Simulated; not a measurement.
# ReBi2Cl6, PBE: a self-consistent calculation at fixed positions

Program: an electronic-structure code (development build), plane waves with its own PAW datasets. The cell is a known structure type with other elements put in, at an estimated volume. It was generated, and needn't be a real material.

## Input

Lengths are in Å, energies in eV and positions fractional. Keys for the starting density, mixing and convergence are left out.

```yaml
crystal:
  lattice:
    - [6.805561, 0.0, 0.0]
    - [-3.40278, 5.893794, 0.0]
    - [-3.40278, 1.964598, 5.774058]
  atoms:
    - { symbol: Re, position: [0.5, 0.5, 0.5001] }
    - { symbol: Bi, position: [0.7657, 0.2343, 0.297] }
    - { symbol: Bi, position: [0.2343, 0.7657, 0.703] }
    - { symbol: Cl, position: [0.37217, 0.26833, 0.25641] }
    - { symbol: Cl, position: [0.73167, 0.84743, 0.25641] }
    - { symbol: Cl, position: [0.15257, 0.62783, 0.25641] }
    - { symbol: Cl, position: [0.62783, 0.73167, 0.74359] }
    - { symbol: Cl, position: [0.26833, 0.15257, 0.74359] }
    - { symbol: Cl, position: [0.84743, 0.37217, 0.74359] }
kpoints:
  mp_grid: { grid: [3, 3, 3], shift: [0.0, 0.0, 0.0] }
magnetization:
  spin_polarized: false
scf:
  occupations: { method: fermi_dirac }
  lower_state_search: "off"
hamiltonian:
  pseudopotentials: { kind: paw }
  xc: pbe
basis:
  ecutwfc: 420
```

## Result

- Free energy: -42140.8148 eV per cell, -4682.3128 eV per atom (its zero depends on the PAW datasets)
- Energy extrapolated to zero smearing: -42140.6722 eV per cell
- Valence electrons: 87
- k-points at the start of the run: 14
- Spin: not polarised

Electrons near each atom are the smooth valence density's integral over a sphere (radii in Å: Re 1.40, Bi 1.40, Cl 1.28). The spheres may overlap, only waves up to 11 Å⁻¹ are summed, and the values aren't ionic charges.

| Atom | Electrons |
|---|---|
| Re 1 | 13.60 |
| Bi 2 | 12.64 |
| Bi 3 | 12.64 |
| Cl 4 | 6.23 |
| Cl 5 | 6.23 |
| Cl 6 | 6.24 |
| Cl 7 | 6.23 |
| Cl 8 | 6.23 |
| Cl 9 | 6.24 |

Long-wave Fourier components of the smooth valence density, as its integral over the cell times exp(-iG·r), in electrons:

| h k l | d, Å | Re | Im |
|---|---|---|---|
| 0 0 1 | 5.774 | -20.9 | 0.01 |
| 0 1 0 | 5.580 | -12.7 | 0.00 |
| 1 0 0 | 5.580 | -12.7 | 0.00 |
| 1 -1 -1 | 5.580 | -12.7 | -0.01 |
| 0 1 1 | 4.873 | -4.45 | -0.01 |
| 1 0 -1 | 4.873 | -4.45 | 0.01 |
| 1 -1 0 | 4.873 | -4.44 | 0.00 |
| 0 1 -1 | 3.490 | 21.5 | 0.01 |
| 1 0 1 | 3.490 | 21.5 | -0.01 |
| 1 -1 -2 | 3.490 | 21.5 | 0.01 |
| 1 1 0 | 3.403 | 16.3 | 0.00 |
| 1 -2 -1 | 3.403 | 16.3 | 0.01 |
| 2 -1 -1 | 3.403 | 16.3 | 0.01 |
| 0 1 2 | 2.987 | 0.40 | 0.01 |

This state isn't known to be the ground state.
